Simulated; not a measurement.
# Cl4S4Nb2, a composed functional: a self-consistent calculation at fixed positions

Program: an electronic-structure code (development build), plane waves with its own PAW datasets. The cell is a known structure type with other elements put in, at an estimated volume. It was generated, and needn't be a real material.

## Input

Lengths are in Å, energies in eV and positions fractional. Keys for the starting density, mixing and convergence are left out.

```yaml
crystal:
  lattice:
    - [6.149146, 0.0, 0.0]
    - [-3.070389, 5.536855, 0.0]
    - [-2.559855, 1.731009, 6.315879]
  atoms:
    - { symbol: Cl, position: [0.5747, 0.3522, 0.2157] }
    - { symbol: Cl, position: [0.4253, 0.6478, 0.7843] }
    - { symbol: S, position: [0.9165, 0.1049, 0.6679] }
    - { symbol: S, position: [0.0835, 0.8951, 0.3321] }
    - { symbol: Cl, position: [0.1603, 0.5113, 0.2164] }
    - { symbol: Cl, position: [0.8397, 0.4887, 0.7836] }
    - { symbol: S, position: [0.2673, 0.0465, 0.8542] }
    - { symbol: S, position: [0.7327, 0.9535, 0.1458] }
    - { symbol: Nb, position: [0.129, 0.2601, 0.9997] }
    - { symbol: Nb, position: [0.871, 0.7399, 0.0003] }
kpoints:
  mp_grid: { grid: [4, 4, 3], shift: [0.5, 0.0, 0.5] }
magnetization:
  spin_polarized: false
scf:
  occupations: { method: fermi_dirac }
  lower_state_search: "off"
hamiltonian:
  pseudopotentials: { kind: paw }
  xc:
    exchange: { pbe: { weight: 1.0, kappa: 1.299, mu: 0.1414 } }
    correlation: pbesol
basis:
  ecutwfc: 420
```

## Result

- Free energy: -16855.8611 eV per cell, -1685.5861 eV per atom (its zero depends on the PAW datasets)
- Energy extrapolated to zero smearing: -16855.8515 eV per cell
- Valence electrons: 78
- k-points at the start of the run: 24
- Spin: not polarised

Electrons near each atom are the smooth valence density's integral over a sphere (radii in Å: Cl 1.28, S 1.32, Nb 1.40). The spheres may overlap, only waves up to 11 Å⁻¹ are summed, and the values aren't ionic charges.

| Atom | Electrons |
|---|---|
| Cl 1 | 6.28 |
| Cl 2 | 6.28 |
| S 3 | 5.29 |
| S 4 | 5.29 |
| Cl 5 | 6.27 |
| Cl 6 | 6.27 |
| S 7 | 5.32 |
| S 8 | 5.32 |
| Nb 9 | 11.45 |
| Nb 10 | 11.45 |

Long-wave Fourier components of the smooth valence density, as the integral over the cell of the density times exp(-iG·r), in electrons:

| h k l | d, Å | Re | Im |
|---|---|---|---|
| 0 0 1 | 6.316 | 28.0 | 0.00 |
| 0 1 0 | 5.340 | -3.29 | 0.00 |
| 1 0 0 | 5.250 | 16.9 | 0.00 |
| 1 -1 -1 | 5.051 | 14.1 | 0.00 |
| 1 -1 0 | 4.831 | 13.7 | 0.00 |
| 0 1 1 | 4.742 | -4.09 | 0.00 |
| 1 0 -1 | 4.550 | 9.19 | 0.00 |
| 1 0 1 | 3.666 | 6.44 | 0.00 |
| 0 1 -1 | 3.632 | -1.32 | 0.00 |
| 1 -1 -2 | 3.416 | 2.13 | 0.00 |
| 1 -1 1 | 3.217 | 7.40 | 0.00 |
| 1 1 0 | 3.165 | -4.08 | 0.00 |
| 1 -2 -1 | 3.159 | -5.30 | 0.00 |
| 0 0 2 | 3.158 | -3.69 | 0.00 |

This state isn't known to be the ground state.
